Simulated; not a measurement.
# Fe2V4O8, RPBE: a self-consistent calculation at fixed positions

Program: an electronic-structure code (development build), plane waves with its own PAW datasets. The cell is a known structure type with other elements put in, at an estimated volume. It was generated, and needn't be a real material.

## Input

Lengths are in Å, energies in eV and positions fractional. Keys for the starting density, mixing and convergence are left out.

```yaml
crystal:
  lattice:
    - [0.0, 4.23372803, 4.23372803]
    - [4.23372803, 0.0, 4.23372803]
    - [4.23372803, 4.23372803, 0.0]
  atoms:
    - { symbol: Fe, position: [0.125, 0.125, 0.125] }
    - { symbol: Fe, position: [0.875, 0.875, 0.875] }
    - { symbol: V, position: [0.5, 0.5, 0.5] }
    - { symbol: V, position: [0.0, 0.5, 0.5] }
    - { symbol: V, position: [0.5, 0.5, 0.0] }
    - { symbol: V, position: [0.5, 0.0, 0.5] }
    - { symbol: O, position: [0.2611, 0.2611, 0.2611] }
    - { symbol: O, position: [0.2833, 0.7389, 0.7389] }
    - { symbol: O, position: [0.2611, 0.2611, 0.7167] }
    - { symbol: O, position: [0.7389, 0.2833, 0.7389] }
    - { symbol: O, position: [0.7167, 0.2611, 0.2611] }
    - { symbol: O, position: [0.7389, 0.7389, 0.7389] }
    - { symbol: O, position: [0.2611, 0.7167, 0.2611] }
    - { symbol: O, position: [0.7389, 0.7389, 0.2833] }
kpoints:
  mp_grid: { grid: [4, 4, 4], shift: [0.0, 0.0, 0.0] }
magnetization:
  spin_polarized: false
scf:
  occupations: { method: fermi_dirac }
  lower_state_search: "off"
hamiltonian:
  pseudopotentials: { kind: paw }
  xc: rpbe
basis:
  ecutwfc: 420
```

## Result

- Free energy: -25194.0989 eV per cell, -1799.5785 eV per atom (its zero depends on the PAW datasets)
- Energy extrapolated to zero smearing: -25193.7432 eV per cell
- Valence electrons: 132
- k-points at the start of the run: 8
- Spin: not polarised

Electrons near each atom are the smooth valence density's integral over a sphere (radii in Å: Fe 1.40, V 1.40, O 0.95). The spheres may overlap, only waves up to 11 Å⁻¹ are summed, and the values aren't ionic charges.

| Atom | Electrons |
|---|---|
| Fe 1 | 15.78 |
| Fe 2 | 15.78 |
| V 3 | 12.79 |
| V 4 | 12.79 |
| V 5 | 12.79 |
| V 6 | 12.79 |
| O 7 | 5.73 |
| O 8 | 5.73 |
| O 9 | 5.73 |
| O 10 | 5.73 |
| O 11 | 5.73 |
| O 12 | 5.73 |
| O 13 | 5.73 |
| O 14 | 5.73 |

Long-wave Fourier components of the smooth valence density, as its integral over the cell times exp(-iG·r), in electrons:

| h k l | d, Å | Re | Im |
|---|---|---|---|
| 0 0 1 | 4.889 | -6.23 | 0.00 |
| 0 1 0 | 4.889 | -6.23 | 0.00 |
| 1 0 0 | 4.889 | -6.23 | 0.00 |
| 1 1 1 | 4.889 | 6.23 | 0.00 |
| 0 1 -1 | 2.994 | 23.5 | 0.00 |
| 1 0 -1 | 2.994 | 23.5 | 0.00 |
| 1 1 2 | 2.994 | -23.5 | 0.00 |
| 1 2 1 | 2.994 | -23.5 | 0.00 |
| 1 -1 0 | 2.994 | 23.5 | 0.00 |
| 2 1 1 | 2.994 | -23.5 | 0.00 |
| 0 1 2 | 2.553 | -28.1 | 0.00 |
| 0 2 1 | 2.553 | -28.1 | 0.00 |
| 1 0 2 | 2.553 | -28.1 | 0.00 |
| 1 1 -1 | 2.553 | 28.1 | 0.00 |

This state isn't known to be the ground state.
